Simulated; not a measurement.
# Bi2Er4, PBE: a self-consistent calculation at fixed positions

Program: an electronic-structure code (development build), plane waves with its own PAW datasets. The cell is a known structure type with other elements put in, at an estimated volume. It was generated, and needn't be a real material.

## Input

Lengths are in Å, energies in eV and positions fractional. Keys for the starting density, mixing and convergence are left out.

```yaml
crystal:
  lattice:
    - [0.0, 4.769911, 0.0]
    - [4.769911, 0.0, 0.0]
    - [2.384955, 2.384955, -8.33463]
  atoms:
    - { symbol: Bi, position: [0.1322, 0.1322, 0.7356] }
    - { symbol: Er, position: [0.658, 0.658, 0.684] }
    - { symbol: Er, position: [0.3238, 0.3238, 0.3524] }
    - { symbol: Er, position: [0.5, 0.0, 0.0] }
    - { symbol: Er, position: [0.0, 0.5, 0.0] }
    - { symbol: Bi, position: [0.8549, 0.8549, 0.2902] }
kpoints:
  mp_grid: { grid: [4, 4, 2], shift: [0.0, 0.0, 0.5] }
magnetization:
  spin_polarized: false
scf:
  occupations: { method: gaussian, width: 0.269 }
  lower_state_search: "off"
hamiltonian:
  pseudopotentials: { kind: paw }
  xc: pbe
basis:
  ecutwfc: 420
```

## Result

- Free energy: -73141.9227 eV per cell, -12190.3205 eV per atom (its zero depends on the PAW datasets)
- Energy extrapolated to zero smearing: -73140.7431 eV per cell
- Valence electrons: 118
- k-points at the start of the run: 10
- Spin: not polarised

Electrons near each atom are the smooth valence density's integral over a sphere (radii in Å: Bi 1.40, Er 1.40). The spheres may overlap, only waves up to 11 Å⁻¹ are summed, and the values aren't ionic charges.

| Atom | Electrons |
|---|---|
| Bi 1 | 13.04 |
| Er 2 | 19.95 |
| Er 3 | 19.92 |
| Er 4 | 20.04 |
| Er 5 | 20.04 |
| Bi 6 | 12.98 |

Long-wave Fourier components of the smooth valence density, as its integral over the cell times exp(-iG·r), in electrons:

| h k l | d, Å | Re | Im |
|---|---|---|---|
| 0 0 1 | 8.335 | 15.9 | 2.74 |
| 0 1 0 | 4.586 | -3.46 | -0.42 |
| 0 1 1 | 4.586 | -3.46 | 0.42 |
| 1 0 0 | 4.586 | -3.46 | -0.42 |
| 1 0 1 | 4.586 | -3.46 | 0.42 |
| 0 0 2 | 4.167 | -1.54 | 7.10 |
| 0 1 -1 | 3.619 | 15.5 | 3.54 |
| 1 0 -1 | 3.619 | 15.5 | 3.54 |
| 0 1 2 | 3.619 | 15.5 | -3.54 |
| 1 0 2 | 3.619 | 15.5 | -3.54 |
| 1 1 1 | 3.373 | 18.0 | 0.00 |
| 1 -1 0 | 3.373 | 18.0 | 0.00 |
| 1 1 0 | 3.127 | -47.6 | -1.95 |
| 1 1 2 | 3.127 | -47.6 | 1.95 |

This state isn't known to be the ground state.
